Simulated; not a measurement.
# C8H4N2, PBEsol: a self-consistent calculation at fixed positions

Program: an electronic-structure code (development build), plane waves with its own PAW datasets. The cell comes from a database entry, at a slightly scaled volume.

## Input

Lengths are in Å, energies in eV and positions fractional. Keys for the starting density, mixing and convergence are left out.

```yaml
crystal:
  lattice:
    - [3.75045, 0.0, 0.0]
    - [-0.869616, 6.338508, 0.0]
    - [-0.350386, -3.043062, 6.528341]
  atoms:
    - { symbol: C, position: [0.37603, 0.40464, 0.29675] }
    - { symbol: C, position: [0.62397, 0.59536, 0.70325] }
    - { symbol: C, position: [0.2432, 0.30379, 0.085] }
    - { symbol: C, position: [0.7568, 0.69621, 0.915] }
    - { symbol: C, position: [0.3633, 0.63619, 0.41462] }
    - { symbol: C, position: [0.6367, 0.36381, 0.58538] }
    - { symbol: H, position: [0.25833, 0.738581, 0.347921] }
    - { symbol: H, position: [0.74167, 0.261419, 0.652079] }
    - { symbol: C, position: [0.48809, 0.732, 0.61904] }
    - { symbol: C, position: [0.51191, 0.268, 0.38096] }
    - { symbol: H, position: [0.480669, 0.909687, 0.71223] }
    - { symbol: H, position: [0.519331, 0.090313, 0.28777] }
    - { symbol: "N", position: [0.1351, 0.22131, 0.9152] }
    - { symbol: "N", position: [0.8649, 0.77869, 0.0848] }
kpoints:
  mp_grid: { grid: [5, 3, 3], shift: [0.5, 0.5, 0.0] }
magnetization:
  spin_polarized: false
scf:
  occupations: { method: fermi_dirac }
  lower_state_search: "off"
hamiltonian:
  pseudopotentials: { kind: paw }
  xc: pbesol
basis:
  ecutwfc: 420
```

## Result

- Free energy: -2790.1939 eV per cell, -199.2996 eV per atom (its zero depends on the PAW datasets)
- Energy extrapolated to zero smearing: -2790.1939 eV per cell
- Valence electrons: 46
- k-points at the start of the run: 23
- Spin: not polarised

Electrons near each atom are the smooth valence density's integral over a sphere (radii in Å: C 1.06, H 0.66, N 1.02). The spheres may overlap, only waves up to 11 Å⁻¹ are summed, and the values aren't ionic charges.

| Atom | Electrons |
|---|---|
| C 1 | 4.88 |
| C 2 | 4.88 |
| C 3 | 5.01 |
| C 4 | 5.01 |
| C 5 | 4.78 |
| C 6 | 4.78 |
| H 7 | 0.89 |
| H 8 | 0.89 |
| C 9 | 4.77 |
| C 10 | 4.77 |
| H 11 | 0.90 |
| H 12 | 0.90 |
| N 13 | 5.29 |
| N 14 | 5.29 |

Long-wave Fourier components of the smooth valence density, as its integral over the cell times exp(-iG·r), in electrons:

| h k l | d, Å | Re | Im |
|---|---|---|---|
| 0 0 1 | 6.528 | -0.81 | 0.00 |
| 0 1 0 | 5.745 | -10.1 | 0.00 |
| 0 1 -1 | 5.658 | 9.01 | 0.00 |
| 1 0 0 | 3.691 | -9.13 | 0.00 |
| 0 1 1 | 3.620 | 1.62 | 0.00 |
| 0 1 -2 | 3.556 | -4.11 | 0.00 |
| 1 0 -1 | 3.385 | 18.4 | 0.00 |
| 1 -1 0 | 3.380 | 12.9 | 0.00 |
| 0 0 2 | 3.264 | 2.81 | 0.00 |
| 1 -1 1 | 3.193 | 7.68 | 0.00 |
| 0 2 -1 | 3.169 | -8.55 | 0.00 |
| 1 0 1 | 3.064 | 6.29 | 0.00 |
| 1 1 -1 | 2.999 | -24.3 | 0.00 |
| 1 1 0 | 2.888 | -1.61 | 0.00 |

This state isn't known to be the ground state.
